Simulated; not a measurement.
# Ba2Cl2Y2Sb2, a composed functional: a self-consistent calculation at fixed positions

Program: an electronic-structure code (development build), plane waves with its own PAW datasets. The cell is a known structure type with other elements put in, then strained and with its atoms displaced. It was generated, and needn't be a real material.

## Input

Lengths are in Å, energies in eV and positions fractional. Keys for the starting density, mixing and convergence are left out.

```yaml
crystal:
  lattice:
    - [5.072257, 0.070768, 0.06008]
    - [0.070768, 4.849792, -0.073209]
    - [0.132374, -0.1613, 10.576192]
  atoms:
    - { symbol: Ba, position: [0.780039, 0.781051, 0.349293] }
    - { symbol: Ba, position: [0.231103, 0.224146, 0.653501] }
    - { symbol: Cl, position: [0.183424, 0.75591, 0.500943] }
    - { symbol: Cl, position: [0.716241, 0.25573, 0.498906] }
    - { symbol: "Y", position: [0.275775, 0.787424, 0.003954] }
    - { symbol: "Y", position: [0.744733, 0.264642, 0.007587] }
    - { symbol: Sb, position: [0.260451, 0.267432, 0.165411] }
    - { symbol: Sb, position: [0.735044, 0.753939, 0.852474] }
kpoints:
  mp_grid: { grid: [4, 4, 2], shift: [0.5, 0.5, 0.5] }
magnetization:
  spin_polarized: false
scf:
  occupations: { method: fermi_dirac, width: 0.044 }
  lower_state_search: "off"
hamiltonian:
  pseudopotentials: { kind: paw }
  xc: { exchange: r2scan, correlation: pbe }
basis:
  ecutwfc: 500
```

## Result

- Free energy: -34823.8896 eV per cell, -4352.9862 eV per atom (its zero depends on the PAW datasets)
- Energy extrapolated to zero smearing: -34823.8750 eV per cell
- Valence electrons: 86
- k-points at the start of the run: 16
- Spin: not polarised

Electrons near each atom are the smooth valence density's integral over a sphere (radii in Å: Ba 1.40, Cl 1.28, Y 1.40, Sb 1.40). The spheres may overlap, only waves up to 11 Å⁻¹ are summed, and the values aren't ionic charges.

| Atom | Electrons |
|---|---|
| Ba 1 | 7.41 |
| Ba 2 | 7.36 |
| Cl 3 | 6.39 |
| Cl 4 | 6.36 |
| Y 5 | 8.96 |
| Y 6 | 8.93 |
| Sb 7 | 13.30 |
| Sb 8 | 13.32 |

Long-wave Fourier components of the smooth valence density, as its integral over the cell times exp(-iG·r), in electrons:

| h k l | d, Å | Re | Im |
|---|---|---|---|
| 0 0 1 | 10.570 | 12.7 | -1.56 |
| 0 0 2 | 5.285 | 13.8 | 0.01 |
| 1 0 0 | 5.069 | -0.45 | 0.38 |
| 0 1 0 | 4.847 | 2.32 | -0.14 |
| 1 0 1 | 4.616 | -14.5 | 0.29 |
| 1 0 -1 | 4.527 | 5.19 | 1.22 |
| 0 1 -1 | 4.458 | 9.62 | -0.29 |
| 0 1 1 | 4.355 | -10.8 | 2.05 |
| 1 0 2 | 3.705 | -28.0 | 2.70 |
| 0 1 -2 | 3.628 | 28.4 | 0.77 |
| 1 0 -2 | 3.614 | 26.9 | 2.64 |
| 1 1 0 | 3.555 | -8.42 | 1.14 |
| 0 0 3 | 3.523 | -7.47 | 1.76 |
| 0 1 2 | 3.518 | -25.9 | 3.39 |

This state isn't known to be the ground state.
